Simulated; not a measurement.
# Rb4Sm2Au2, r2SCAN +U: a self-consistent calculation at fixed positions

Program: an electronic-structure code (development build), plane waves with its own PAW datasets. The cell is a known structure type with other elements put in, then strained and with its atoms displaced. It was generated, and needn't be a real material.

## Input

Lengths are in Å, energies in eV and positions fractional. Keys for the starting density, mixing and convergence are left out.

```yaml
crystal:
  lattice:
    - [5.09813, -0.16277, 0.180896]
    - [-0.16277, 5.049742, 0.027602]
    - [0.383386, 0.0585, 10.181504]
  atoms:
    - { symbol: Rb, position: [0.249182, 0.261341, 0.818029] }
    - { symbol: Rb, position: [0.741152, 0.773955, 0.170184] }
    - { symbol: Sm, position: [0.715587, 0.748011, 0.758993] }
    - { symbol: Sm, position: [0.212833, 0.253992, 0.243392] }
    - { symbol: Rb, position: [0.764635, 0.27786, 0.49233] }
    - { symbol: Rb, position: [0.272207, 0.751874, 0.506599] }
    - { symbol: Au, position: [0.743492, 0.232542, 0.015963] }
    - { symbol: Au, position: [0.230237, 0.719801, 0.002875] }
kpoints:
  mp_grid: { grid: [4, 4, 2], shift: [0.5, 0.0, 0.0] }
magnetization:
  spin_polarized: false
scf:
  occupations: { method: fermi_dirac }
hamiltonian:
  pseudopotentials: { kind: paw }
  xc: r2scan
  hubbard:
    projectors: all-electron-ortho-atomic
    sites: [{ species: Au, l: d, u_eff: 1.17 }]
basis:
  ecutwfc: 500
```

## Result

- Free energy: -55940.4178 eV per cell, -6992.5522 eV per atom (its zero depends on the PAW datasets)
- Energy extrapolated to zero smearing: -55940.2503 eV per cell
- Valence electrons: 106
- k-points at the start of the run: 16
- Spin: not polarised

Electrons near each atom are the smooth valence density's integral over a sphere (radii in Å: Rb 1.40, Sm 1.40, Au 1.40). The spheres may overlap, only waves up to 11 Å⁻¹ are summed, and the values aren't ionic charges.

| Atom | Electrons |
|---|---|
| Rb 1 | 7.56 |
| Rb 2 | 7.61 |
| Sm 3 | 13.71 |
| Sm 4 | 13.70 |
| Rb 5 | 7.55 |
| Rb 6 | 7.54 |
| Au 7 | 17.85 |
| Au 8 | 17.85 |

Eigenvalues of the Hubbard occupation matrices (for one spin):

- Au 7 5d: 0.98 0.98 0.98 0.99 0.99
- Au 8 5d: 0.98 0.98 0.98 0.99 0.99

Long-wave Fourier components of the smooth valence density, as its integral over the cell times exp(-iG·r), in electrons:

| h k l | d, Å | Re | Im |
|---|---|---|---|
| 0 0 1 | 10.161 | 28.8 | -1.95 |
| 0 0 2 | 5.080 | 12.2 | -3.88 |
| 1 0 0 | 5.080 | 0.93 | 0.19 |
| 0 1 0 | 5.042 | -2.25 | -0.15 |
| 1 0 1 | 4.684 | -8.85 | -4.44 |
| 0 1 1 | 4.543 | -14.3 | -0.74 |
| 0 1 -1 | 4.490 | 14.2 | 1.42 |
| 1 0 -1 | 4.415 | 11.3 | 5.41 |
| 1 0 2 | 3.732 | 8.67 | 0.44 |
| 1 -1 0 | 3.700 | -7.49 | 8.23 |
| 0 1 2 | 3.605 | 3.11 | -0.34 |
| 0 1 -2 | 3.553 | -6.38 | 1.96 |
| 1 -1 1 | 3.526 | -10.5 | 4.44 |
| 1 1 0 | 3.468 | 6.26 | 0.62 |

This state isn't known to be the ground state.
